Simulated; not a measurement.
# SiBaF6P, PBE: a self-consistent calculation at fixed positions

Program: an electronic-structure code (development build), plane waves with its own PAW datasets. The cell is a crystal's, with a point defect. It was generated, and needn't be a real material.

## Input

Lengths are in Å, energies in eV and positions fractional. Keys for the starting density, mixing and convergence are left out.

```yaml
crystal:
  lattice:
    - [4.899218, 0.184142, 0.095129]
    - [-0.496937, 4.914232, 0.032519]
    - [-0.615673, -0.775592, 4.906406]
  atoms:
    - { symbol: Si, position: [0.998361, 0.967772, 0.999061] }
    - { symbol: Ba, position: [0.484307, 0.509398, 0.487103] }
    - { symbol: F, position: [0.762912, 0.758362, 0.090428] }
    - { symbol: F, position: [0.060652, 0.778164, 0.74527] }
    - { symbol: F, position: [0.756196, 0.0651, 0.737907] }
    - { symbol: F, position: [0.24289, 0.284988, 0.888709] }
    - { symbol: F, position: [0.251639, 0.962297, 0.254494] }
    - { symbol: F, position: [0.931879, 0.24852, 0.238427] }
    - { symbol: P, position: [0.094415, 0.945145, 0.517132] }
kpoints:
  mp_grid: { grid: [4, 4, 4], shift: [0.0, 0.0, 0.5] }
magnetization:
  spin_polarized: false
scf:
  occupations: { method: fermi_dirac }
  lower_state_search: "off"
hamiltonian:
  pseudopotentials: { kind: paw }
  xc: pbe
basis:
  ecutwfc: 420
```

## Result

- Free energy: -12187.0619 eV per cell, -1354.1180 eV per atom (its zero depends on the PAW datasets)
- Energy extrapolated to zero smearing: -12186.9872 eV per cell
- Valence electrons: 61
- k-points at the start of the run: 32
- Spin: not polarised

Electrons near each atom are the smooth valence density's integral over a sphere (radii in Å: Si 1.40, Ba 1.40, F 0.96, P 1.39). The spheres may overlap, only waves up to 11 Å⁻¹ are summed, and the values aren't ionic charges.

| Atom | Electrons |
|---|---|
| Si 1 | 7.60 |
| Ba 2 | 7.39 |
| F 3 | 6.81 |
| F 4 | 7.12 |
| F 5 | 6.77 |
| F 6 | 6.69 |
| F 7 | 6.98 |
| F 8 | 6.77 |
| P 9 | 7.67 |

Long-wave Fourier components of the smooth valence density, as its integral over the cell times exp(-iG·r), in electrons:

| h k l | d, Å | Re | Im |
|---|---|---|---|
| 0 0 1 | 4.924 | 2.20 | 0.51 |
| 0 1 0 | 4.879 | 11.2 | 0.70 |
| 1 0 0 | 4.859 | 11.4 | -2.14 |
| 0 1 -1 | 3.744 | 3.21 | -1.44 |
| 1 0 -1 | 3.686 | 4.62 | 1.76 |
| 1 -1 0 | 3.587 | 11.7 | -0.53 |
| 1 1 0 | 3.314 | 4.82 | 0.96 |
| 1 0 1 | 3.268 | 4.17 | 2.55 |
| 0 1 1 | 3.241 | 0.80 | -0.43 |
| 1 1 -1 | 3.010 | 6.40 | 0.19 |
| 1 -1 1 | 2.923 | 4.25 | 2.73 |
| 1 -1 -1 | 2.876 | 6.04 | 1.18 |
| 1 1 1 | 2.546 | -28.8 | 1.76 |
| 0 0 2 | 2.462 | -12.3 | -0.89 |

This state isn't known to be the ground state.
